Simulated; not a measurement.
# Pt6In2, PBE: a self-consistent calculation at fixed positions

Program: an electronic-structure code (development build), plane waves with its own PAW datasets. The cell is strained, with displaced atoms. It was generated, and needn't be a real material.

## Input

Lengths are in Å, energies in eV and positions fractional. Keys for the starting density, mixing and convergence are left out.

```yaml
crystal:
  lattice:
    - [3.922428, 0.008216, -3.962209]
    - [-0.022657, 4.065572, -0.030874]
    - [4.080143, -0.053531, 4.119924]
  atoms:
    - { symbol: Pt, position: [0.248904, 0.489648, 0.2535] }
    - { symbol: Pt, position: [0.724664, 0.519163, 0.742581] }
    - { symbol: Pt, position: [0.263387, 0.508292, 0.727252] }
    - { symbol: Pt, position: [0.755684, 0.495585, 0.249237] }
    - { symbol: Pt, position: [0.986688, 0.01649, 0.509874] }
    - { symbol: Pt, position: [0.499722, 0.025814, 0.996401] }
    - { symbol: In, position: [0.018632, 0.984127, 0.001658] }
    - { symbol: In, position: [0.513747, 0.983844, 0.518127] }
kpoints:
  mp_grid: { grid: [3, 5, 3], shift: [0.5, 0.0, 0.5] }
magnetization:
  spin_polarized: false
scf:
  occupations: { method: fermi_dirac }
  lower_state_search: "off"
hamiltonian:
  pseudopotentials: { kind: paw }
  xc: pbe
basis:
  ecutwfc: 420
```

## Result

- Free energy: -86335.8909 eV per cell, -10791.9864 eV per atom (its zero depends on the PAW datasets)
- Energy extrapolated to zero smearing: -86335.7775 eV per cell
- Valence electrons: 134
- k-points at the start of the run: 23
- Spin: not polarised

Electrons near each atom are the smooth valence density's integral over a sphere (radii in Å: Pt 1.40, In 1.40). The spheres may overlap, only waves up to 11 Å⁻¹ are summed, and the values aren't ionic charges.

| Atom | Electrons |
|---|---|
| Pt 1 | 16.99 |
| Pt 2 | 17.09 |
| Pt 3 | 17.07 |
| Pt 4 | 16.98 |
| Pt 5 | 17.01 |
| Pt 6 | 17.01 |
| In 7 | 11.60 |
| In 8 | 11.76 |

Long-wave Fourier components of the smooth valence density, as its integral over the cell times exp(-iG·r), in electrons:

| h k l | d, Å | Re | Im |
|---|---|---|---|
| 0 0 1 | 5.797 | -3.12 | 2.27 |
| 1 0 0 | 5.575 | -3.17 | 0.78 |
| 0 1 0 | 4.065 | -8.49 | -0.60 |
| 1 0 -1 | 4.038 | -7.91 | 3.06 |
| 1 0 1 | 3.999 | -8.22 | -5.84 |
| 0 1 -1 | 3.358 | 5.57 | -2.92 |
| 0 1 1 | 3.300 | -0.69 | 1.21 |
| 1 1 0 | 3.289 | 1.26 | 1.25 |
| 1 -1 0 | 3.280 | 3.46 | 0.50 |
| 0 0 2 | 2.899 | -6.18 | -6.25 |
| 1 1 -1 | 2.886 | -6.60 | -1.58 |
| 1 -1 1 | 2.866 | -7.06 | -5.06 |
| 1 -1 -1 | 2.844 | -5.89 | -10.5 |
| 1 1 1 | 2.836 | -6.18 | 2.70 |

This state isn't known to be the ground state.
